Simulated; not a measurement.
# ZnCl2, r2SCAN: a self-consistent calculation at fixed positions

Program: an electronic-structure code (development build), plane waves with its own PAW datasets. The cell is a known structure type with other elements put in, then strained and with its atoms displaced. It was generated, and needn't be a real material.

## Input

Lengths are in Å, energies in eV and positions fractional. Keys for the starting density, mixing and convergence are left out.

```yaml
crystal:
  lattice:
    - [3.938516, -0.029217, 0.005263]
    - [-1.994561, 3.278614, 0.021516]
    - [0.02525, -2.131592, 6.078735]
  atoms:
    - { symbol: Zn, position: [0.049396, 0.032043, 0.004733] }
    - { symbol: Cl, position: [0.307891, 0.514967, 0.781433] }
    - { symbol: Cl, position: [0.731886, 0.493691, 0.273266] }
kpoints:
  mp_grid: { grid: [5, 6, 3], shift: [0.5, 0.0, 0.5] }
magnetization:
  spin_polarized: false
scf:
  occupations: { method: fermi_dirac, width: 0.0383 }
  lower_state_search: "off"
hamiltonian:
  pseudopotentials: { kind: paw }
  xc: r2scan
basis:
  ecutwfc: 500
```

## Result

- Free energy: -5496.0964 eV per cell, -1832.0321 eV per atom (its zero depends on the PAW datasets)
- Energy extrapolated to zero smearing: -5496.0964 eV per cell
- Valence electrons: 26
- k-points at the start of the run: 46
- Spin: not polarised

Electrons near each atom are the smooth valence density's integral over a sphere (radii in Å: Zn 1.40, Cl 1.28). The spheres may overlap, only waves up to 11 Å⁻¹ are summed, and the values aren't ionic charges.

| Atom | Electrons |
|---|---|
| Zn 1 | 10.73 |
| Cl 2 | 6.17 |
| Cl 3 | 6.13 |

Long-wave Fourier components of the smooth valence density, as the integral over the cell of the density times exp(-iG·r), in electrons:

| h k l | d, Å | Re | Im |
|---|---|---|---|
| 0 0 1 | 6.094 | 10.9 | -0.44 |
| 1 -1 0 | 3.341 | 10.1 | -1.09 |
| 1 0 0 | 3.300 | 6.40 | -2.42 |
| 0 1 -1 | 3.204 | 8.74 | -1.43 |
| 1 -1 1 | 3.177 | 1.37 | 0.79 |
| 1 0 -1 | 3.135 | 0.91 | -2.73 |
| 0 1 0 | 3.088 | 1.04 | -1.52 |
| 0 0 2 | 3.047 | 1.74 | 1.91 |
| 1 -1 -1 | 2.732 | 13.9 | -0.20 |
| 1 0 1 | 2.715 | 12.9 | -4.31 |
| 0 1 -2 | 2.638 | 13.1 | 0.63 |
| 1 -1 2 | 2.482 | 6.29 | -0.72 |
| 1 0 -2 | 2.458 | 8.02 | -1.69 |
| 0 1 1 | 2.453 | 6.74 | -1.62 |

This state isn't known to be the ground state.
